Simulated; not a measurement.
# ReCaSr2O6, r2SCAN: a self-consistent calculation at fixed positions

Program: an electronic-structure code (development build), plane waves with its own PAW datasets. The cell is a known structure type with other elements put in, at an estimated volume. It was generated, and needn't be a real material.

## Input

Lengths are in Å, energies in eV and positions fractional. Keys for the starting density, mixing and convergence are left out.

```yaml
crystal:
  lattice:
    - [0.0, 4.22848414, 4.22848414]
    - [4.22848414, 0.0, 4.22848414]
    - [4.22848414, 4.22848414, 0.0]
  atoms:
    - { symbol: Re, position: [0.0, 0.0, 0.0], spin: 1.0 }
    - { symbol: Ca, position: [0.5, 0.5, 0.5] }
    - { symbol: Sr, position: [0.25, 0.25, 0.25] }
    - { symbol: Sr, position: [0.75, 0.75, 0.75] }
    - { symbol: O, position: [0.76960016, 0.23039984, 0.23039984] }
    - { symbol: O, position: [0.23039984, 0.76960016, 0.76960016] }
    - { symbol: O, position: [0.23039984, 0.76960016, 0.23039984] }
    - { symbol: O, position: [0.76960016, 0.23039984, 0.76960016] }
    - { symbol: O, position: [0.23039984, 0.23039984, 0.76960016] }
    - { symbol: O, position: [0.76960016, 0.76960016, 0.23039984] }
kpoints:
  mp_grid: { grid: [4, 4, 4], shift: [0.0, 0.0, 0.0] }
magnetization:
  spin_polarized: true
scf:
  occupations: { method: fermi_dirac }
hamiltonian:
  pseudopotentials: { kind: paw }
  xc: r2scan
basis:
  ecutwfc: 500
```

## Result

- Free energy: -23235.3205 eV per cell, -2323.5321 eV per atom (its zero depends on the PAW datasets)
- Energy extrapolated to zero smearing: -23235.2672 eV per cell
- Valence electrons: 81
- k-points at the start of the run: 8
- Spin: collinear
- Total spin moment of the cell: about 1.0 μB

Electrons near each atom are the smooth valence density's integral over a sphere (radii in Å: Re 1.40, Ca 1.40, Sr 1.40, O 0.95). The spheres may overlap, only waves up to 11 Å⁻¹ are summed, and the values aren't ionic charges. The spin moments are the program's own, from other spheres that don't overlap.

| Atom | Electrons | Spin moment, μB |
|---|---|---|
| Re 1 | 14.35 | 0.48 |
| Ca 2 | 8.75 | 0.01 |
| Sr 3 | 7.89 | 0.01 |
| Sr 4 | 7.89 | 0.01 |
| O 5 | 5.71 | 0.01 |
| O 6 | 5.71 | 0.01 |
| O 7 | 5.71 | 0.01 |
| O 8 | 5.71 | 0.01 |
| O 9 | 5.71 | 0.01 |
| O 10 | 5.71 | 0.01 |

Long-wave Fourier components of the smooth valence density, as its integral over the cell times exp(-iG·r), in electrons:

| h k l | d, Å | Re | Im |
|---|---|---|---|
| 0 0 1 | 4.883 | 7.71 | 0.00 |
| 0 1 0 | 4.883 | 7.71 | 0.00 |
| 1 0 0 | 4.883 | 7.71 | 0.00 |
| 1 1 1 | 4.883 | 7.71 | 0.00 |
| 0 1 1 | 4.229 | 16.0 | 0.00 |
| 1 0 1 | 4.229 | 16.0 | 0.00 |
| 1 1 0 | 4.229 | 16.0 | 0.00 |
| 0 1 -1 | 2.990 | 14.2 | 0.00 |
| 1 0 -1 | 2.990 | 14.2 | 0.00 |
| 1 1 2 | 2.990 | 14.2 | 0.00 |
| 1 2 1 | 2.990 | 14.2 | 0.00 |
| 1 -1 0 | 2.990 | 14.2 | 0.00 |
| 2 1 1 | 2.990 | 14.2 | 0.00 |
| 0 1 2 | 2.550 | 0.78 | 0.00 |

This state isn't known to be the ground state.
